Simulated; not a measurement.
# N12Sb2Ba, PBE: a self-consistent calculation at fixed positions

Program: an electronic-structure code (development build), plane waves with its own PAW datasets. The cell is a known structure type with other elements put in, then strained and with its atoms displaced. It was generated, and needn't be a real material.

## Input

Lengths are in Å, energies in eV and positions fractional. Keys for the starting density, mixing and convergence are left out.

```yaml
crystal:
  lattice:
    - [4.842613, -0.001766, 0.001937]
    - [-2.246007, 4.506705, 0.007967]
    - [-1.517523, -3.170902, 7.791882]
  atoms:
    - { symbol: "N", position: [0.302074, 0.880933, 0.520932] }
    - { symbol: Sb, position: [0.898589, 0.608435, 0.386495] }
    - { symbol: Sb, position: [0.579853, 0.271444, 0.894255] }
    - { symbol: "N", position: [0.188921, 0.019443, 0.782911] }
    - { symbol: "N", position: [0.790302, 0.846352, 0.516886] }
    - { symbol: "N", position: [0.481012, 0.510513, 0.02447] }
    - { symbol: "N", position: [0.642936, 0.495658, 0.779033] }
    - { symbol: "N", position: [0.684135, 0.027957, 0.773684] }
    - { symbol: "N", position: [0.983119, 0.367098, 0.269362] }
    - { symbol: "N", position: [0.505734, 0.368408, 0.264727] }
    - { symbol: "N", position: [0.519355, 0.034778, 0.017517] }
    - { symbol: "N", position: [0.947596, 0.833828, 0.267164] }
    - { symbol: "N", position: [0.963134, 0.514124, 0.025318] }
    - { symbol: Ba, position: [0.006504, 0.991093, 0.994935] }
    - { symbol: "N", position: [0.849499, 0.41262, 0.523714] }
kpoints:
  mp_grid: { grid: [5, 4, 3], shift: [0.0, 0.5, 0.0] }
magnetization:
  spin_polarized: false
scf:
  occupations: { method: fermi_dirac }
  lower_state_search: "off"
hamiltonian:
  pseudopotentials: { kind: paw }
  xc: pbe
basis:
  ecutwfc: 420
```

## Result

- Free energy: -23450.3364 eV per cell, -1563.3558 eV per atom (its zero depends on the PAW datasets)
- Energy extrapolated to zero smearing: -23450.1320 eV per cell
- Valence electrons: 100
- k-points at the start of the run: 30
- Spin: not polarised

Electrons near each atom are the smooth valence density's integral over a sphere (radii in Å: N 1.02, Sb 1.40, Ba 1.40). The spheres may overlap, only waves up to 11 Å⁻¹ are summed, and the values aren't ionic charges.

| Atom | Electrons |
|---|---|
| N 1 | 4.63 |
| Sb 2 | 17.75 |
| Sb 3 | 17.98 |
| N 4 | 5.04 |
| N 5 | 4.61 |
| N 6 | 4.81 |
| N 7 | 4.98 |
| N 8 | 4.84 |
| N 9 | 4.93 |
| N 10 | 4.85 |
| N 11 | 4.85 |
| N 12 | 4.82 |
| N 13 | 4.97 |
| Ba 14 | 7.97 |
| N 15 | 4.70 |

Long-wave Fourier components of the smooth valence density, as its integral over the cell times exp(-iG·r), in electrons:

| h k l | d, Å | Re | Im |
|---|---|---|---|
| 0 0 1 | 7.799 | 9.74 | -0.52 |
| 0 1 -1 | 4.440 | -3.40 | -31.2 |
| 1 0 -1 | 4.248 | -15.2 | 14.0 |
| 1 -1 0 | 4.194 | -3.61 | -30.7 |
| 0 1 0 | 4.177 | -6.19 | -3.80 |
| 1 0 0 | 4.085 | 3.79 | 20.5 |
| 0 0 2 | 3.899 | 9.23 | 21.4 |
| 1 -1 1 | 3.747 | 3.72 | -1.07 |
| 1 -1 -1 | 3.643 | 3.64 | 1.13 |
| 0 1 -2 | 3.603 | -4.06 | 12.2 |
| 1 0 -2 | 3.455 | 11.0 | 0.87 |
| 0 1 1 | 3.214 | 12.4 | -3.87 |
| 1 0 1 | 3.205 | -14.6 | -17.3 |
| 1 -1 2 | 2.905 | 9.93 | -3.05 |

This state isn't known to be the ground state.
